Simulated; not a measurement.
# Fe4Br7, PBE: a self-consistent calculation at fixed positions

Program: an electronic-structure code (development build), plane waves with its own PAW datasets. The cell is a crystal's, with a point defect. It was generated, and needn't be a real material.

## Input

Lengths are in Å, energies in eV and positions fractional. Keys for the starting density, mixing and convergence are left out.

```yaml
crystal:
  lattice:
    - [7.443989, -0.219158, 0.159607]
    - [-3.911791, 6.407138, 0.014453]
    - [0.131655, 0.089777, 6.035052]
  atoms:
    - { symbol: Fe, position: [0.035895, 0.970254, 0.967666] }
    - { symbol: Fe, position: [0.986629, 0.501341, 0.011209] }
    - { symbol: Fe, position: [0.518999, 0.01484, 0.005112] }
    - { symbol: Fe, position: [0.485463, 0.506362, 0.070079] }
    - { symbol: Br, position: [0.163288, 0.335704, 0.227374] }
    - { symbol: Br, position: [0.163431, 0.840268, 0.254839] }
    - { symbol: Br, position: [0.670911, 0.340957, 0.222941] }
    - { symbol: Br, position: [0.340759, 0.157517, 0.782218] }
    - { symbol: Br, position: [0.300173, 0.622473, 0.747281] }
    - { symbol: Br, position: [0.800557, 0.150821, 0.736148] }
    - { symbol: Br, position: [0.835399, 0.709117, 0.762978] }
kpoints:
  mp_grid: { grid: [3, 3, 3], shift: [0.5, 0.5, 0.0] }
magnetization:
  spin_polarized: false
scf:
  occupations: { method: fermi_dirac }
  lower_state_search: "off"
hamiltonian:
  pseudopotentials: { kind: paw }
  xc: pbe
basis:
  ecutwfc: 420
```

## Result

- Free energy: -37400.5622 eV per cell, -3400.0511 eV per atom (its zero depends on the PAW datasets)
- Energy extrapolated to zero smearing: -37400.2504 eV per cell
- Valence electrons: 113
- k-points at the start of the run: 14
- Spin: not polarised

Electrons near each atom are the smooth valence density's integral over a sphere (radii in Å: Fe 1.40, Br 1.40). The spheres may overlap, only waves up to 11 Å⁻¹ are summed, and the values aren't ionic charges.

| Atom | Electrons |
|---|---|
| Fe 1 | 15.90 |
| Fe 2 | 15.44 |
| Fe 3 | 15.39 |
| Fe 4 | 15.44 |
| Br 5 | 6.20 |
| Br 6 | 6.08 |
| Br 7 | 6.19 |
| Br 8 | 6.22 |
| Br 9 | 6.04 |
| Br 10 | 6.08 |
| Br 11 | 6.21 |

Long-wave Fourier components of the smooth valence density, as its integral over the cell times exp(-iG·r), in electrons:

| h k l | d, Å | Re | Im |
|---|---|---|---|
| 1 -1 0 | 6.572 | -3.53 | -9.55 |
| 0 1 0 | 6.287 | -2.35 | -2.72 |
| 1 0 0 | 6.233 | 2.78 | -6.32 |
| 0 0 1 | 6.029 | 58.8 | 0.98 |
| 1 -1 1 | 4.494 | -4.65 | -5.61 |
| 1 0 1 | 4.453 | -3.56 | 3.29 |
| 0 1 1 | 4.422 | -4.18 | 12.2 |
| 1 -1 -1 | 4.393 | 1.05 | -6.67 |
| 0 1 -1 | 4.284 | 4.37 | -11.5 |
| 1 0 -1 | 4.223 | 3.90 | -7.02 |
| 1 -2 0 | 3.749 | -5.76 | -13.3 |
| 2 -1 0 | 3.714 | 1.85 | -13.7 |
| 1 1 0 | 3.559 | 3.57 | 5.35 |
| 2 -2 0 | 3.286 | 32.5 | -7.44 |

This state isn't known to be the ground state.
